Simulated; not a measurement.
# SnMn3NRu2Zn6, r2SCAN: a self-consistent calculation at fixed positions

Program: an electronic-structure code (development build), plane waves with its own PAW datasets. The cell is a stack of two films. It was generated, and needn't be a real material.

## Input

Lengths are in Å, energies in eV and positions fractional. Keys for the starting density, mixing and convergence are left out.

```yaml
crystal:
  lattice:
    - [4.057257, 0.027763, -0.12517]
    - [0.027763, 3.98238, -0.051943]
    - [-0.390342, -0.161983, 12.322913]
  atoms:
    - { symbol: Sn, position: [0.510125, 0.214508, 0.091563] }
    - { symbol: Mn, position: [0.503689, 0.708675, 0.269987] }
    - { symbol: Mn, position: [0.047603, 0.207673, 0.269391] }
    - { symbol: Mn, position: [0.007765, 0.696982, 0.084261] }
    - { symbol: "N", position: [0.004152, 0.756265, 0.262187] }
    - { symbol: Ru, position: [0.378673, 0.907371, 0.907506] }
    - { symbol: Ru, position: [0.859669, 0.410526, 0.580181] }
    - { symbol: Zn, position: [0.870343, 0.928088, 0.452784] }
    - { symbol: Zn, position: [0.364239, 0.407848, 0.462687] }
    - { symbol: Zn, position: [0.396251, 0.408177, 0.738158] }
    - { symbol: Zn, position: [0.890304, 0.918891, 0.748417] }
    - { symbol: Zn, position: [0.867447, 0.451688, 0.886071] }
    - { symbol: Zn, position: [0.339179, 0.952445, 0.606967] }
kpoints:
  mp_grid: { grid: [5, 5, 2], shift: [0.0, 0.5, 0.0] }
magnetization:
  spin_polarized: false
scf:
  occupations: { method: gaussian, width: 0.0205 }
  lower_state_search: "off"
hamiltonian:
  pseudopotentials: { kind: paw }
  xc: r2scan
basis:
  ecutwfc: 500
```

## Result

- Free energy: -49865.0142 eV per cell, -3835.7703 eV per atom (its zero depends on the PAW datasets)
- Energy extrapolated to zero smearing: -49865.0123 eV per cell
- Valence electrons: 168
- k-points at the start of the run: 26
- Spin: not polarised

Electrons near each atom are the smooth valence density's integral over a sphere (radii in Å: Sn 1.40, Mn 1.40, N 1.02, Ru 1.40, Zn 1.40). The spheres may overlap, only waves up to 11 Å⁻¹ are summed, and the values aren't ionic charges.

| Atom | Electrons |
|---|---|
| Sn 1 | 12.32 |
| Mn 2 | 14.55 |
| Mn 3 | 14.81 |
| Mn 4 | 14.29 |
| N 5 | 4.92 |
| Ru 6 | 14.93 |
| Ru 7 | 15.17 |
| Zn 8 | 11.38 |
| Zn 9 | 11.45 |
| Zn 10 | 11.33 |
| Zn 11 | 11.32 |
| Zn 12 | 11.30 |
| Zn 13 | 11.43 |

Long-wave Fourier components of the smooth valence density, as its integral over the cell times exp(-iG·r), in electrons:

| h k l | d, Å | Re | Im |
|---|---|---|---|
| 0 0 1 | 12.302 | -4.55 | -0.43 |
| 0 0 2 | 6.151 | -5.06 | -5.11 |
| 0 0 3 | 4.101 | -7.06 | 12.2 |
| 1 0 0 | 4.051 | 5.78 | -3.35 |
| 0 1 0 | 3.981 | -0.70 | 4.00 |
| 1 0 -1 | 3.921 | 0.00 | 2.61 |
| 0 1 -1 | 3.816 | -3.02 | 8.75 |
| 1 0 1 | 3.779 | -5.30 | -6.45 |
| 0 1 1 | 3.760 | 5.76 | 9.73 |
| 1 0 -2 | 3.484 | -0.39 | 4.70 |
| 0 1 -2 | 3.382 | 2.86 | -5.63 |
| 0 1 2 | 3.304 | -7.07 | -0.72 |
| 1 0 2 | 3.291 | -1.73 | 1.10 |
| 0 0 4 | 3.075 | 8.88 | -11.8 |

This state isn't known to be the ground state.
